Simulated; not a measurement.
# ReLa, PBE: a self-consistent calculation at fixed positions

Program: an electronic-structure code (development build), plane waves with its own PAW datasets. The cell is disordered. It was generated, and needn't be a real material.

## Input

Lengths are in Å, energies in eV and positions fractional. Keys for the starting density, mixing and convergence are left out.

```yaml
crystal:
  lattice:
    - [4.141965, -1.037099, 0.356604]
    - [-0.360732, 4.188982, -0.490454]
    - [0.054409, -0.583688, 3.338613]
  atoms:
    - { symbol: Re, position: [0.48616, 0.028604, 0.531804] }
    - { symbol: La, position: [0.044927, 0.411118, 0.049987] }
kpoints:
  mp_grid: { grid: [5, 5, 6], shift: [0.0, 0.5, 0.0] }
magnetization:
  spin_polarized: false
scf:
  occupations: { method: fermi_dirac }
  lower_state_search: "off"
hamiltonian:
  pseudopotentials: { kind: paw }
  xc: pbe
basis:
  ecutwfc: 420
```

## Result

- Free energy: -17115.5208 eV per cell, -8557.7604 eV per atom (its zero depends on the PAW datasets)
- Energy extrapolated to zero smearing: -17115.4460 eV per cell
- Valence electrons: 26
- k-points at the start of the run: 76
- Spin: not polarised

Electrons near each atom are the smooth valence density's integral over a sphere (radii in Å: Re 1.40, La 1.40). The spheres may overlap, only waves up to 11 Å⁻¹ are summed, and the values aren't ionic charges.

| Atom | Electrons |
|---|---|
| Re 1 | 13.45 |
| La 2 | 8.43 |

Long-wave Fourier components of the smooth valence density, as its integral over the cell times exp(-iG·r), in electrons:

| h k l | d, Å | Re | Im |
|---|---|---|---|
| 1 0 0 | 4.037 | -4.78 | -2.63 |
| 0 1 0 | 3.860 | 5.24 | -4.92 |
| 1 -1 0 | 3.352 | -12.0 | 1.13 |
| 0 0 1 | 3.244 | -4.39 | 0.36 |
| 0 1 -1 | 2.873 | -10.3 | -3.00 |
| 1 -1 1 | 2.716 | 5.98 | 3.57 |
| 1 0 1 | 2.592 | 9.28 | -2.48 |
| 1 0 -1 | 2.470 | 8.84 | 1.90 |
| 1 1 0 | 2.440 | -8.65 | -0.14 |
| 0 1 1 | 2.219 | -6.99 | 1.53 |
| 1 1 -1 | 2.088 | 3.44 | -0.40 |
| 1 -1 -1 | 2.074 | 2.92 | 2.96 |
| 2 -1 0 | 2.069 | 3.80 | 3.14 |
| 2 0 0 | 2.019 | 5.61 | 0.03 |

This state isn't known to be the ground state.
